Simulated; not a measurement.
# Cr2S2, PBE: a self-consistent calculation at fixed positions

Program: an electronic-structure code (development build), plane waves with its own PAW datasets. The cell is a known structure type with other elements put in, at an estimated volume. It was generated, and needn't be a real material.

## Input

Lengths are in Å, energies in eV and positions fractional. Keys for the starting density, mixing and convergence are left out.

```yaml
crystal:
  lattice:
    - [0.0, 5.319132, 5.319132]
    - [2.659566, 0.0, 2.659566]
    - [2.659566, 2.659566, 0.0]
  atoms:
    - { symbol: Cr, position: [0.0, 0.0, 0.0], spin: 2.45, spin_axis: [0.0, 0.0, 1.0] }
    - { symbol: S, position: [0.25, 0.5, 0.5] }
    - { symbol: Cr, position: [0.5, 0.0, 0.0], spin: 2.45, spin_axis: [0.86603, 0.0, 0.5] }
    - { symbol: S, position: [0.75, 0.5, 0.5] }
kpoints:
  mp_grid: { grid: [3, 6, 6], shift: [0.5, 0.0, 0.0] }
magnetization:
  noncollinear: true
  spin_orbit: false
scf:
  occupations: { method: fermi_dirac }
hamiltonian:
  pseudopotentials: { kind: paw }
  xc: pbe
basis:
  ecutwfc: 420
```

## Result

The moments were held by a constraint that the input above leaves out: spin_locking {"lock_directions": true}.

- Free energy: -8560.9565 eV per cell, -2140.2391 eV per atom (its zero depends on the PAW datasets)
- Energy extrapolated to zero smearing: -8560.9254 eV per cell
- Valence electrons: 40
- k-points at the start of the run: 16
- Spin: spinor wavefunctions
- Total spin moment of the cell: about (3.4, 0.0, 5.9) μB

Electrons near each atom are the smooth valence density's integral over a sphere (radii in Å: Cr 1.40, S 1.32). The spheres may overlap, only waves up to 11 Å⁻¹ are summed, and the values aren't ionic charges. The spin moments are the program's own, under a smooth weight round each atom that overlaps its neighbours', so an atom can show some of a neighbour's spin and they needn't add up to the total.

| Atom | Electrons | Spin moment (x, y, z), μB |
|---|---|---|
| Cr 1 | 12.87 | 0.00, 0.00, 3.36 |
| S 2 | 5.33 | 0.01, 0.00, 0.01 |
| Cr 3 | 12.87 | 2.91, 0.00, 1.68 |
| S 4 | 5.33 | 0.01, 0.00, 0.01 |

Long-wave Fourier components of the smooth valence density, as the integral over the cell of the density times exp(-iG·r), in electrons:

| h k l | d, Å | Re | Im |
|---|---|---|---|
| 0 1 0 | 3.071 | 13.5 | 0.00 |
| 2 0 0 | 3.071 | 13.5 | 0.00 |
| 2 1 1 | 3.071 | 13.5 | 0.00 |
| 0 0 1 | 3.071 | 13.5 | 0.00 |
| 0 1 1 | 2.660 | 21.4 | 0.00 |
| 2 0 1 | 2.660 | 21.4 | 0.00 |
| 2 1 0 | 2.660 | 21.4 | 0.00 |
| 2 1 2 | 1.881 | 13.7 | 0.00 |
| 2 -1 0 | 1.881 | 13.7 | 0.00 |
| 0 1 -1 | 1.881 | 13.7 | 0.00 |
| 2 0 -1 | 1.881 | 13.7 | 0.00 |
| 2 2 1 | 1.881 | 13.7 | 0.00 |
| 4 1 1 | 1.881 | 13.7 | 0.00 |
| 0 2 1 | 1.604 | 10.0 | 0.00 |
